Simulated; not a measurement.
# Au3Cd3Dy3, PBE: a self-consistent calculation at fixed positions

Program: an electronic-structure code (development build), plane waves with its own PAW datasets. The cell is a known structure type with other elements put in, at an estimated volume. It was generated, and needn't be a real material.

## Input

Lengths are in Å, energies in eV and positions fractional. Keys for the starting density, mixing and convergence are left out.

```yaml
crystal:
  lattice:
    - [7.77023294, 0.0, 0.0]
    - [-3.88511647, 6.72922006, 0.0]
    - [0.0, 0.0, 4.06927141]
  atoms:
    - { symbol: Au, position: [0.0, 0.0, 0.0] }
    - { symbol: Cd, position: [0.7487, 0.0, 0.5] }
    - { symbol: Cd, position: [0.2513, 0.2513, 0.5] }
    - { symbol: Cd, position: [0.0, 0.7487, 0.5] }
    - { symbol: Au, position: [0.3333, 0.6667, 0.5] }
    - { symbol: Au, position: [0.6667, 0.3333, 0.5] }
    - { symbol: Dy, position: [0.40834, 0.0, 0.0] }
    - { symbol: Dy, position: [0.59166, 0.59166, 0.0] }
    - { symbol: Dy, position: [0.0, 0.40834, 0.0] }
kpoints:
  mp_grid: { grid: [3, 3, 5], shift: [0.0, 0.0, 0.5] }
magnetization:
  spin_polarized: true
scf:
  occupations: { method: fermi_dirac, width: 0.1236 }
hamiltonian:
  pseudopotentials: { kind: paw }
  xc: pbe
basis:
  ecutwfc: 420
```

## Result

- Free energy: -96033.8911 eV per cell, -10670.4323 eV per atom (its zero depends on the PAW datasets)
- Energy extrapolated to zero smearing: -96033.5156 eV per cell
- Valence electrons: 177
- k-points at the start of the run: 23 (the crystal's symmetry wasn't imposed)
- Spin: collinear
- Total spin moment of the cell: about 14.1 μB

Electrons near each atom are the smooth valence density's integral over a sphere (radii in Å: Au 1.40, Cd 1.40, Dy 1.40). The spheres may overlap, only waves up to 11 Å⁻¹ are summed, and the values aren't ionic charges. The spin moments are the program's own, from other spheres that don't overlap.

| Atom | Electrons | Spin moment, μB |
|---|---|---|
| Au 1 | 17.93 | 0.00 |
| Cd 2 | 18.80 | 0.00 |
| Cd 3 | 18.80 | 0.00 |
| Cd 4 | 18.80 | 0.00 |
| Au 5 | 17.90 | 0.00 |
| Au 6 | 17.90 | 0.00 |
| Dy 7 | 17.74 | 4.61 |
| Dy 8 | 17.74 | 4.61 |
| Dy 9 | 17.74 | 4.61 |

Long-wave Fourier components of the smooth valence density, as its integral over the cell times exp(-iG·r), in electrons:

| h k l | d, Å | Re | Im |
|---|---|---|---|
| 0 1 0 | 6.729 | 5.92 | 0.00 |
| 1 0 0 | 6.729 | 5.92 | 0.00 |
| 1 -1 0 | 6.729 | 5.91 | 0.00 |
| 0 0 1 | 4.069 | -17.0 | 0.00 |
| 1 1 0 | 3.885 | 7.85 | 1.98 |
| 1 -2 0 | 3.885 | 7.85 | 1.98 |
| 2 -1 0 | 3.885 | 7.85 | -1.98 |
| 0 1 1 | 3.482 | 2.51 | 0.00 |
| 0 1 -1 | 3.482 | 2.51 | 0.00 |
| 1 0 1 | 3.482 | 2.51 | 0.00 |
| 1 0 -1 | 3.482 | 2.51 | 0.00 |
| 1 -1 1 | 3.482 | 2.53 | 0.00 |
| 1 -1 -1 | 3.482 | 2.53 | 0.00 |
| 0 2 0 | 3.365 | 10.1 | 0.00 |

This state isn't known to be the ground state. An open f shell has many self-consistent states, and a run often ends in a higher one.
